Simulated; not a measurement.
# Ge4Pd4, r2SCAN: a self-consistent calculation at fixed positions

Program: an electronic-structure code (development build), plane waves with its own PAW datasets. The cell is strained, with displaced atoms. It was generated, and needn't be a real material.

## Input

Lengths are in Å, energies in eV and positions fractional. Keys for the starting density, mixing and convergence are left out.

```yaml
crystal:
  lattice:
    - [5.913817, -0.018318, -0.087692]
    - [-0.011028, 3.45643, -0.0359]
    - [-0.094926, -0.06455, 6.267361]
  atoms:
    - { symbol: Ge, position: [0.174825, 0.284482, 0.569523] }
    - { symbol: Ge, position: [0.346342, 0.768939, 0.071831] }
    - { symbol: Ge, position: [0.652981, 0.202439, 0.936337] }
    - { symbol: Ge, position: [0.786803, 0.719316, 0.405886] }
    - { symbol: Pd, position: [0.96533, 0.202472, 0.192653], spin: 1.0 }
    - { symbol: Pd, position: [0.464808, 0.718687, 0.676292], spin: 1.0 }
    - { symbol: Pd, position: [0.501401, 0.205856, 0.329138], spin: 1.0 }
    - { symbol: Pd, position: [0.986649, 0.705204, 0.813271], spin: 1.0 }
kpoints:
  mp_grid: { grid: [3, 5, 3], shift: [0.5, 0.0, 0.0] }
magnetization:
  spin_polarized: true
scf:
  occupations: { method: fermi_dirac, width: 0.0691 }
hamiltonian:
  pseudopotentials: { kind: paw }
  xc: r2scan
basis:
  ecutwfc: 500
```

## Result

- Free energy: -45156.8371 eV per cell, -5644.6046 eV per atom (its zero depends on the PAW datasets)
- Energy extrapolated to zero smearing: -45156.8202 eV per cell
- Valence electrons: 128
- k-points at the start of the run: 23
- Spin: collinear, with every site's spin moment under 0.01 μB

Electrons near each atom are the smooth valence density's integral over a sphere (radii in Å: Ge 1.40, Pd 1.40). The spheres may overlap, only waves up to 11 Å⁻¹ are summed, and the values aren't ionic charges.

| Atom | Electrons |
|---|---|
| Ge 1 | 13.20 |
| Ge 2 | 13.09 |
| Ge 3 | 13.11 |
| Ge 4 | 13.19 |
| Pd 5 | 17.53 |
| Pd 6 | 17.62 |
| Pd 7 | 17.71 |
| Pd 8 | 17.37 |

Long-wave Fourier components of the smooth valence density, as its integral over the cell times exp(-iG·r), in electrons:

| h k l | d, Å | Re | Im |
|---|---|---|---|
| 0 0 1 | 6.264 | -1.90 | -2.22 |
| 1 0 0 | 5.912 | -5.70 | 2.43 |
| 1 0 -1 | 4.365 | -2.51 | 1.90 |
| 1 0 1 | 4.236 | 12.4 | 4.23 |
| 0 1 0 | 3.456 | 1.29 | 0.74 |
| 0 0 2 | 3.132 | -8.30 | 2.04 |
| 0 1 -1 | 3.053 | 30.8 | 11.9 |
| 0 1 1 | 3.000 | -17.3 | -8.89 |
| 1 -1 0 | 2.992 | -6.46 | 4.38 |
| 1 1 0 | 2.975 | -2.54 | 0.51 |
| 2 0 0 | 2.956 | 22.9 | 8.06 |
| 1 0 -2 | 2.803 | 20.4 | -1.53 |
| 1 0 2 | 2.734 | -33.4 | -3.10 |
| 1 1 -1 | 2.722 | 31.0 | 4.58 |

This state isn't known to be the ground state.
